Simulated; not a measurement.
# YbS2Na, PBE: a self-consistent calculation at fixed positions

Program: an electronic-structure code (development build), plane waves with its own PAW datasets. The cell is strained, with displaced atoms. It was generated, and needn't be a real material.

## Input

Lengths are in Å, energies in eV and positions fractional. Keys for the starting density, mixing and convergence are left out.

```yaml
crystal:
  lattice:
    - [3.974026, -0.028389, -0.022111]
    - [-2.011599, 3.448998, 0.017924]
    - [-2.032495, 1.172504, 6.616376]
  atoms:
    - { symbol: Yb, position: [0.989721, 0.984447, 0.994474] }
    - { symbol: S, position: [0.261966, 0.773881, 0.777208] }
    - { symbol: S, position: [0.698655, 0.176436, 0.230427] }
    - { symbol: Na, position: [0.55397, 0.55388, 0.501741] }
kpoints:
  mp_grid: { grid: [5, 5, 3], shift: [0.5, 0.5, 0.5] }
magnetization:
  spin_polarized: false
scf:
  occupations: { method: fermi_dirac }
  lower_state_search: "off"
hamiltonian:
  pseudopotentials: { kind: paw }
  xc: pbe
basis:
  ecutwfc: 420
```

## Result

- Free energy: -17091.6682 eV per cell, -4272.9170 eV per atom (its zero depends on the PAW datasets)
- Energy extrapolated to zero smearing: -17091.5666 eV per cell
- Valence electrons: 45
- k-points at the start of the run: 38
- Spin: not polarised

Electrons near each atom are the smooth valence density's integral over a sphere (radii in Å: Yb 1.40, S 1.32, Na 1.40). The spheres may overlap, only waves up to 11 Å⁻¹ are summed, and the values aren't ionic charges.

| Atom | Electrons |
|---|---|
| Yb 1 | 22.02 |
| S 2 | 5.39 |
| S 3 | 5.35 |
| Na 4 | 8.31 |

Long-wave Fourier components of the smooth valence density, as its integral over the cell times exp(-iG·r), in electrons:

| h k l | d, Å | Re | Im |
|---|---|---|---|
| 0 0 1 | 6.603 | 15.0 | 0.79 |
| 1 -1 -1 | 3.416 | 8.83 | -1.24 |
| 0 1 0 | 3.382 | 12.8 | 4.34 |
| 1 0 0 | 3.364 | 9.53 | 3.27 |
| 0 0 2 | 3.301 | 18.2 | 1.34 |
| 1 -1 0 | 3.255 | 17.9 | -0.38 |
| 0 1 1 | 3.249 | 18.0 | -0.83 |
| 1 0 -1 | 3.239 | 17.6 | -2.62 |
| 1 -1 -2 | 2.853 | 26.8 | -1.41 |
| 0 1 -1 | 2.817 | 26.5 | -0.24 |
| 1 0 1 | 2.803 | 26.1 | -0.22 |
| 0 1 2 | 2.600 | 6.60 | 4.45 |
| 1 0 -2 | 2.598 | 8.58 | 1.81 |
| 1 -1 1 | 2.591 | 8.46 | 0.10 |

This state isn't known to be the ground state.
